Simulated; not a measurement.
# SrO, BLYP: a self-consistent calculation at fixed positions

Program: an electronic-structure code (development build), plane waves with its own PAW datasets. The cell matches entry 7200689 of the Crystallography Open Database, at 0.968 times its volume per atom.

## Input

Lengths are in Å, energies in eV and positions fractional. Keys for the starting density, mixing and convergence are left out.

```yaml
crystal:
  lattice:
    - [0.0, 2.55261014, 2.55261014]
    - [2.55261014, 0.0, 2.55261014]
    - [2.55261014, 2.55261014, 0.0]
  atoms:
    - { symbol: Sr, position: [0.0, 0.0, 0.0] }
    - { symbol: O, position: [0.5, 0.5, 0.5] }
kpoints:
  mp_grid: { grid: [6, 6, 6], shift: [0.0, 0.0, 0.0] }
magnetization:
  spin_polarized: false
scf:
  occupations: { method: gaussian, width: 0.2661 }
  lower_state_search: "off"
hamiltonian:
  pseudopotentials: { kind: paw }
  xc: blyp
basis:
  ecutwfc: 420
```

## Result

- Free energy: -4129.2074 eV per cell, -2064.6037 eV per atom (its zero depends on the PAW datasets)
- Energy extrapolated to zero smearing: -4129.2074 eV per cell
- Valence electrons: 16
- k-points at the start of the run: 16
- Spin: not polarised

Electrons near each atom are the smooth valence density's integral over a sphere (radii in Å: Sr 1.40, O 0.95). The spheres may overlap, only waves up to 11 Å⁻¹ are summed, and the values aren't ionic charges.

| Atom | Electrons |
|---|---|
| Sr 1 | 8.18 |
| O 2 | 5.66 |

Long-wave Fourier components of the smooth valence density, as its integral over the cell times exp(-iG·r), in electrons:

| h k l | d, Å | Re | Im |
|---|---|---|---|
| 0 1 0 | 2.947 | 0.02 | 0.00 |
| 1 0 0 | 2.947 | 0.02 | 0.00 |
| 1 1 1 | 2.947 | 0.02 | 0.00 |
| 0 0 1 | 2.947 | 0.02 | 0.00 |
| 0 1 1 | 2.553 | 7.88 | 0.00 |
| 1 0 1 | 2.553 | 7.88 | 0.00 |
| 1 1 0 | 2.553 | 7.88 | 0.00 |
| 1 -1 0 | 1.805 | 4.25 | 0.00 |
| 1 2 1 | 1.805 | 4.25 | 0.00 |
| 2 1 1 | 1.805 | 4.25 | 0.00 |
| 0 1 -1 | 1.805 | 4.25 | 0.00 |
| 1 0 -1 | 1.805 | 4.25 | 0.00 |
| 1 1 2 | 1.805 | 4.25 | 0.00 |
| 1 -1 1 | 1.539 | -0.95 | 0.00 |

This state isn't known to be the ground state.
